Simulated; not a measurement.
# O5Cd2Sn2, PBE: a self-consistent calculation at fixed positions

Program: an electronic-structure code (development build), plane waves with its own PAW datasets. The cell is a crystal's, with a point defect. It was generated, and needn't be a real material.

## Input

Lengths are in Å, energies in eV and positions fractional. Keys for the starting density, mixing and convergence are left out.

```yaml
crystal:
  lattice:
    - [2.582294, 4.631835, 0.055596]
    - [-2.452588, 4.556949, 0.001572]
    - [0.009502, -3.030705, 5.108477]
  atoms:
    - { symbol: O, position: [0.196322, 0.557435, 0.705009] }
    - { symbol: O, position: [0.97444, 0.175801, 0.720603] }
    - { symbol: O, position: [0.428653, 0.051277, 0.279763] }
    - { symbol: O, position: [0.819115, 0.440096, 0.293813] }
    - { symbol: O, position: [0.040245, 0.811771, 0.280247] }
    - { symbol: Cd, position: [0.356725, 0.367287, 0.088093] }
    - { symbol: Cd, position: [0.612068, 0.656018, 0.885478] }
    - { symbol: Sn, position: [0.163992, 0.15959, 0.471656] }
    - { symbol: Sn, position: [0.842924, 0.839246, 0.523549] }
kpoints:
  mp_grid: { grid: [4, 4, 4], shift: [0.5, 0.5, 0.5] }
magnetization:
  spin_polarized: false
scf:
  occupations: { method: fermi_dirac }
  lower_state_search: "off"
hamiltonian:
  pseudopotentials: { kind: paw }
  xc: pbe
basis:
  ecutwfc: 420
```

## Result

- Free energy: -31389.4820 eV per cell, -3487.7202 eV per atom (its zero depends on the PAW datasets)
- Energy extrapolated to zero smearing: -31389.4805 eV per cell
- Valence electrons: 98
- k-points at the start of the run: 32
- Spin: not polarised

Electrons near each atom are the smooth valence density's integral over a sphere (radii in Å: O 0.95, Cd 1.40, Sn 1.40). The spheres may overlap, only waves up to 11 Å⁻¹ are summed, and the values aren't ionic charges.

| Atom | Electrons |
|---|---|
| O 1 | 5.87 |
| O 2 | 5.78 |
| O 3 | 5.82 |
| O 4 | 5.88 |
| O 5 | 5.81 |
| Cd 6 | 18.74 |
| Cd 7 | 18.65 |
| Sn 8 | 13.54 |
| Sn 9 | 13.35 |

Long-wave Fourier components of the smooth valence density, as its integral over the cell times exp(-iG·r), in electrons:

| h k l | d, Å | Re | Im |
|---|---|---|---|
| 0 0 1 | 5.126 | -0.65 | -3.38 |
| 1 1 -1 | 4.386 | -8.56 | -4.40 |
| 1 0 0 | 4.319 | -1.91 | -5.34 |
| 0 1 0 | 4.182 | -9.11 | -0.04 |
| 1 1 0 | 3.964 | -12.0 | -0.66 |
| 1 0 -1 | 3.823 | -18.3 | -3.26 |
| 0 1 -1 | 3.813 | -11.3 | 4.73 |
| 1 0 1 | 2.950 | -33.8 | -0.59 |
| 1 1 -2 | 2.931 | -39.8 | 6.59 |
| 0 1 1 | 2.867 | -31.2 | -3.92 |
| 2 1 -1 | 2.650 | 30.6 | 3.36 |
| 1 2 -1 | 2.583 | 25.0 | -7.51 |
| 1 1 1 | 2.570 | 13.4 | 5.39 |
| 0 0 2 | 2.563 | 2.21 | 3.01 |

This state isn't known to be the ground state.
